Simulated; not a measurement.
# Sb2, a composed functional: a self-consistent calculation at fixed positions

Program: an electronic-structure code (development build), plane waves with its own PAW datasets. The cell is a known structure type with other elements put in, then strained and with its atoms displaced. It was generated, and needn't be a real material.

## Input

Lengths are in Å, energies in eV and positions fractional. Keys for the starting density, mixing and convergence are left out.

```yaml
crystal:
  lattice:
    - [-0.017417, 3.071518, 3.130938]
    - [3.113803, -0.091457, 3.204978]
    - [3.086955, 3.118711, -0.064609]
  atoms:
    - { symbol: Sb, position: [0.025678, 0.026281, 0.975802] }
    - { symbol: Sb, position: [0.46788, 0.476156, 0.511268] }
kpoints:
  mp_grid: { grid: [3, 3, 3], shift: [0, 0, 0] }
magnetization:
  spin_polarized: false
scf:
  occupations: { method: cold, width: 0.0366 }
hamiltonian:
  pseudopotentials: { kind: paw }
  xc:
    exchange: pbe
    correlation: pbe
    exx: { coeff: 0.182, omega: 0.145 }
basis:
  ecutwfc: 420
```

## Result

The hybrid ran on the mesh above. Its free energy and density were then corrected to a 5×5×5 mesh, by adding the change that a PBE run showed between the two meshes.

- Free energy: -12975.0487 eV per cell, -6487.5244 eV per atom (its zero depends on the PAW datasets)
- Valence electrons: 30
- k-points at the start of the run: 14
- Spin: not polarised

Electrons near each atom are the smooth valence density's integral over a sphere (radii in Å: Sb 1.40). The spheres may overlap, only waves up to 11 Å⁻¹ are summed, and the values aren't ionic charges.

| Atom | Electrons |
|---|---|
| Sb 1 | 13.00 |
| Sb 2 | 13.00 |

Long-wave Fourier components of the smooth valence density, as its integral over the cell times exp(-iG·r), in electrons:

| h k l | d, Å | Re | Im |
|---|---|---|---|
| 0 1 0 | 3.710 | -0.02 | -3.24 |
| 0 0 1 | 3.667 | -0.09 | 2.28 |
| 1 0 0 | 3.597 | 0.07 | -3.65 |
| 1 1 1 | 3.570 | 0.24 | -4.52 |
| 1 1 0 | 3.198 | 17.6 | 0.22 |
| 1 0 1 | 3.138 | 18.2 | 1.11 |
| 0 1 1 | 3.109 | 18.1 | 0.60 |
| 0 1 -1 | 2.291 | 13.1 | -0.64 |
| 1 2 1 | 2.232 | 12.3 | 0.56 |
| 1 0 -1 | 2.226 | 12.7 | -0.26 |
| 1 -1 0 | 2.224 | 13.2 | 0.37 |
| 1 1 2 | 2.193 | 12.9 | 1.21 |
| 2 1 1 | 2.193 | 11.9 | 0.88 |
| 1 2 0 | 1.948 | 0.03 | -5.29 |

This state isn't known to be the ground state.
